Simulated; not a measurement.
# HoClO4Bi2, a composed functional: a self-consistent calculation at fixed positions

Program: an electronic-structure code (development build), plane waves with its own PAW datasets. The cell is strained, with displaced atoms. It was generated, and needn't be a real material.

## Input

Lengths are in Å, energies in eV and positions fractional. Keys for the starting density, mixing and convergence are left out.

```yaml
crystal:
  lattice:
    - [3.805814, 0.038927, -0.045609]
    - [0.038927, 3.740632, -0.020296]
    - [-0.105274, -0.046847, 8.825361]
  atoms:
    - { symbol: Ho, position: [0.975067, 0.9937, 0.0075] }
    - { symbol: Cl, position: [0.973568, 0.015506, 0.502053] }
    - { symbol: O, position: [0.531957, 0.026143, 0.8397] }
    - { symbol: O, position: [0.977442, 0.488465, 0.859207] }
    - { symbol: O, position: [0.503463, 0.981365, 0.158291] }
    - { symbol: O, position: [0.01463, 0.507383, 0.164522] }
    - { symbol: Bi, position: [0.525831, 0.518027, 0.718442] }
    - { symbol: Bi, position: [0.469184, 0.47988, 0.28329] }
kpoints:
  mp_grid: { grid: [5, 5, 2], shift: [0.5, 0.5, 0.5] }
magnetization:
  spin_polarized: false
scf:
  occupations: { method: gaussian, width: 0.0875 }
  lower_state_search: "off"
hamiltonian:
  pseudopotentials: { kind: paw }
  xc:
    exchange: { pbe: { weight: 1.0, kappa: 1.016, mu: 0.1619 } }
    correlation: lda
basis:
  ecutwfc: 420
```

## Result

- Free energy: -39492.0214 eV per cell, -4936.5027 eV per atom (its zero depends on the PAW datasets)
- Energy extrapolated to zero smearing: -39491.9628 eV per cell
- Valence electrons: 82
- k-points at the start of the run: 25
- Spin: not polarised

Electrons near each atom are the smooth valence density's integral over a sphere (radii in Å: Ho 1.40, Cl 1.28, O 0.95, Bi 1.40). The spheres may overlap, only waves up to 11 Å⁻¹ are summed, and the values aren't ionic charges.

| Atom | Electrons |
|---|---|
| Ho 1 | 19.13 |
| Cl 2 | 6.26 |
| O 3 | 5.78 |
| O 4 | 5.75 |
| O 5 | 5.78 |
| O 6 | 5.81 |
| Bi 7 | 12.86 |
| Bi 8 | 12.95 |

Long-wave Fourier components of the smooth valence density, as the integral over the cell of the density times exp(-iG·r), in electrons:

| h k l | d, Å | Re | Im |
|---|---|---|---|
| 0 0 1 | 8.823 | 20.6 | -1.27 |
| 0 0 2 | 4.412 | -5.88 | -0.97 |
| 1 0 0 | 3.804 | 1.05 | 4.29 |
| 0 1 0 | 3.740 | 1.03 | -0.33 |
| 1 0 -1 | 3.524 | 19.3 | 3.60 |
| 1 0 1 | 3.464 | 9.93 | 1.35 |
| 0 1 -1 | 3.456 | 14.4 | 1.03 |
| 0 1 1 | 3.431 | 13.5 | 0.57 |
| 0 0 3 | 2.941 | 1.33 | -0.14 |
| 1 0 -2 | 2.916 | 31.4 | 3.40 |
| 0 1 -2 | 2.867 | 26.9 | 2.34 |
| 1 0 2 | 2.848 | 29.8 | 1.52 |
| 0 1 2 | 2.838 | 31.4 | -1.65 |
| 1 1 0 | 2.695 | 12.2 | 3.76 |

This state isn't known to be the ground state. Spin polarisation was switched off, and a magnetic state may lie much lower.
